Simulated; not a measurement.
# AgMgAs, PBE: a self-consistent calculation at fixed positions

Program: an electronic-structure code (development build), plane waves with its own PAW datasets. The cell is a slab in vacuum. It was generated, and needn't be a real material.

## Input

Lengths are in Å, energies in eV and positions fractional. Keys for the starting density, mixing and convergence are left out.

```yaml
crystal:
  lattice:
    - [4.378507, 0.0, 0.0]
    - [-0.028006, 4.384769, 0.0]
    - [0.0, 0.0, 15.88530737]
  atoms:
    - { symbol: Ag, position: [0.859633, 0.58834, 0.45123445] }
    - { symbol: Mg, position: [0.405359, 0.583807, 0.54876555] }
    - { symbol: As, position: [0.911997, 0.049708, 0.54005295] }
kpoints:
  mp_grid: { grid: [4, 4, 1], shift: [0.0, 0.0, 0.0] }
magnetization:
  spin_polarized: false
scf:
  occupations: { method: fermi_dirac }
hamiltonian:
  pseudopotentials: { kind: paw }
  xc: pbe
basis:
  ecutwfc: 420
efield:
  axis: 3
  dipole_correction: true
  amplitude: -0.276
```

## Result

- Free energy: -14369.2761 eV per cell, -4789.7587 eV per atom (its zero depends on the PAW datasets)
- Energy extrapolated to zero smearing: -14369.2565 eV per cell
- Valence electrons: 44
- k-points at the start of the run: 10
- Spin: not polarised

Electrons near each atom are the smooth valence density's integral over a sphere (radii in Å: Ag 1.40, Mg 1.40, As 1.40). The spheres may overlap, only waves up to 11 Å⁻¹ are summed, and the values aren't ionic charges.

| Atom | Electrons |
|---|---|
| Ag 1 | 18.07 |
| Mg 2 | 8.77 |
| As 3 | 13.92 |

Long-wave Fourier components of the smooth valence density, as its integral over the cell times exp(-iG·r), in electrons:

| h k l | d, Å | Re | Im |
|---|---|---|---|
| 0 0 1 | 15.885 | -41.5 | 1.04 |
| 0 0 2 | 7.943 | 34.5 | -1.92 |
| 0 0 3 | 5.295 | -24.8 | 2.64 |
| 0 1 0 | 4.385 | -8.23 | 8.40 |
| 1 0 0 | 4.378 | 13.6 | 13.9 |
| 0 1 1 | 4.227 | 9.77 | -3.17 |
| 0 1 -1 | 4.227 | 5.52 | -12.6 |
| 1 0 1 | 4.221 | -9.63 | -15.4 |
| 1 0 -1 | 4.221 | -16.1 | -10.8 |
| 0 0 4 | 3.971 | 14.1 | -3.32 |
| 0 1 2 | 3.839 | -9.89 | -2.20 |
| 0 1 -2 | 3.839 | -2.12 | 15.0 |
| 1 0 2 | 3.834 | 4.98 | 15.2 |
| 1 0 -2 | 3.834 | 16.9 | 6.81 |

This state isn't known to be the ground state.
